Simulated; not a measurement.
# SrEu2NiO5, PBE: a self-consistent calculation at fixed positions

Program: an electronic-structure code (development build), plane waves with its own PAW datasets. The cell is a known structure type with other elements put in, then strained and with its atoms displaced. It was generated, and needn't be a real material.

## Input

Lengths are in Å, energies in eV and positions fractional. Keys for the starting density, mixing and convergence are left out.

```yaml
crystal:
  lattice:
    - [-0.000563, 5.77867, 0.004949]
    - [3.748023, -0.000366, -0.00369]
    - [1.879317, 2.884286, -5.67267]
  atoms:
    - { symbol: Sr, position: [0.011383, 0.996076, 0.94693] }
    - { symbol: Eu, position: [0.684072, 0.159301, 0.605409] }
    - { symbol: Eu, position: [0.298314, 0.762813, 0.399531] }
    - { symbol: Ni, position: [0.483908, 0.460046, 0.003822] }
    - { symbol: O, position: [0.123564, 0.41121, 0.275713] }
    - { symbol: O, position: [0.623297, 0.352076, 0.291191] }
    - { symbol: O, position: [0.909294, 0.663977, 0.659849] }
    - { symbol: O, position: [0.385624, 0.602512, 0.724657] }
    - { symbol: O, position: [0.519679, 0.015624, 0.962272] }
kpoints:
  mp_grid: { grid: [4, 5, 3], shift: [0.0, 0.0, 0.5] }
magnetization:
  spin_polarized: false
scf:
  occupations: { method: fermi_dirac }
  lower_state_search: "off"
hamiltonian:
  pseudopotentials: { kind: paw }
  xc: pbe
basis:
  ecutwfc: 420
```

## Result

- Free energy: -29749.8599 eV per cell, -3305.5400 eV per atom (its zero depends on the PAW datasets)
- Energy extrapolated to zero smearing: -29749.1448 eV per cell
- Valence electrons: 92
- k-points at the start of the run: 31
- Spin: not polarised

Electrons near each atom are the smooth valence density's integral over a sphere (radii in Å: Sr 1.40, Eu 1.40, Ni 1.38, O 0.95). The spheres may overlap, only waves up to 11 Å⁻¹ are summed, and the values aren't ionic charges.

| Atom | Electrons |
|---|---|
| Sr 1 | 7.98 |
| Eu 2 | 15.13 |
| Eu 3 | 15.03 |
| Ni 4 | 18.23 |
| O 5 | 5.63 |
| O 6 | 5.61 |
| O 7 | 5.68 |
| O 8 | 5.66 |
| O 9 | 5.82 |

Long-wave Fourier components of the smooth valence density, as its integral over the cell times exp(-iG·r), in electrons:

| h k l | d, Å | Re | Im |
|---|---|---|---|
| 0 0 1 | 5.673 | 0.38 | 3.05 |
| 1 0 0 | 5.153 | -23.3 | -2.64 |
| 1 0 1 | 5.146 | -22.7 | -1.95 |
| 0 1 1 | 3.561 | -6.91 | 0.59 |
| 0 1 0 | 3.557 | -10.6 | -1.60 |
| 1 0 -1 | 3.167 | 1.37 | -1.79 |
| 1 0 2 | 3.162 | 4.27 | -0.12 |
| 1 -1 0 | 3.145 | -6.52 | 1.16 |
| 1 1 1 | 3.144 | -5.57 | -0.27 |
| 2 0 1 | 2.889 | 22.8 | 5.82 |
| 0 0 2 | 2.837 | 11.5 | 2.13 |
| 1 -1 -1 | 2.753 | 26.8 | -5.11 |
| 1 1 2 | 2.751 | 24.8 | 9.43 |
| 1 1 0 | 2.749 | 25.8 | 13.1 |

This state isn't known to be the ground state.
